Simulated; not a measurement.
# Co2Sb2S2, PBE: a self-consistent calculation at fixed positions

Program: an electronic-structure code (development build), plane waves with its own PAW datasets. The cell is strained, with displaced atoms. It was generated, and needn't be a real material.

## Input

Lengths are in Å, energies in eV and positions fractional. Keys for the starting density, mixing and convergence are left out.

```yaml
crystal:
  lattice:
    - [4.940506, -0.065463, 0.006915]
    - [-0.078615, 5.899105, 0.040755]
    - [0.00512, 0.025127, 3.589622]
  atoms:
    - { symbol: Co, position: [0.270499, 0.018677, 0.962702] }
    - { symbol: Co, position: [0.705932, 0.466695, 0.55743] }
    - { symbol: Sb, position: [0.031859, 0.370635, 0.00764] }
    - { symbol: Sb, position: [0.954617, 0.869933, 0.537803] }
    - { symbol: S, position: [0.420026, 0.655155, 0.895463] }
    - { symbol: S, position: [0.50872, 0.126395, 0.411518] }
kpoints:
  mp_grid: { grid: [4, 3, 5], shift: [0.0, 0.0, 0.0] }
magnetization:
  spin_polarized: false
scf:
  occupations: { method: fermi_dirac }
  lower_state_search: "off"
hamiltonian:
  pseudopotentials: { kind: paw }
  xc: pbe
basis:
  ecutwfc: 420
```

## Result

- Free energy: -25026.1782 eV per cell, -4171.0297 eV per atom (its zero depends on the PAW datasets)
- Energy extrapolated to zero smearing: -25026.1269 eV per cell
- Valence electrons: 76
- k-points at the start of the run: 31
- Spin: not polarised

Electrons near each atom are the smooth valence density's integral over a sphere (radii in Å: Co 1.39, Sb 1.40, S 1.32). The spheres may overlap, only waves up to 11 Å⁻¹ are summed, and the values aren't ionic charges.

| Atom | Electrons |
|---|---|
| Co 1 | 17.40 |
| Co 2 | 17.03 |
| Sb 3 | 13.26 |
| Sb 4 | 13.14 |
| S 5 | 5.43 |
| S 6 | 5.53 |

Long-wave Fourier components of the smooth valence density, as its integral over the cell times exp(-iG·r), in electrons:

| h k l | d, Å | Re | Im |
|---|---|---|---|
| 0 1 0 | 5.897 | 0.85 | -4.49 |
| 1 0 0 | 4.939 | 8.87 | -1.34 |
| 1 -1 0 | 3.837 | 1.97 | -23.3 |
| 1 1 0 | 3.738 | 0.12 | -21.5 |
| 0 0 1 | 3.589 | 0.62 | 10.2 |
| 0 1 1 | 3.085 | 6.17 | -10.2 |
| 0 1 -1 | 3.047 | 11.9 | -6.83 |
| 0 2 0 | 2.949 | 21.6 | 14.7 |
| 1 0 1 | 2.908 | 1.17 | -28.3 |
| 1 0 -1 | 2.899 | 3.61 | -28.2 |
| 1 -1 -1 | 2.630 | -16.3 | 9.81 |
| 1 -1 1 | 2.613 | -3.79 | 15.5 |
| 1 1 1 | 2.604 | -9.34 | -10.4 |
| 1 1 -1 | 2.575 | -20.7 | -18.5 |

This state isn't known to be the ground state.
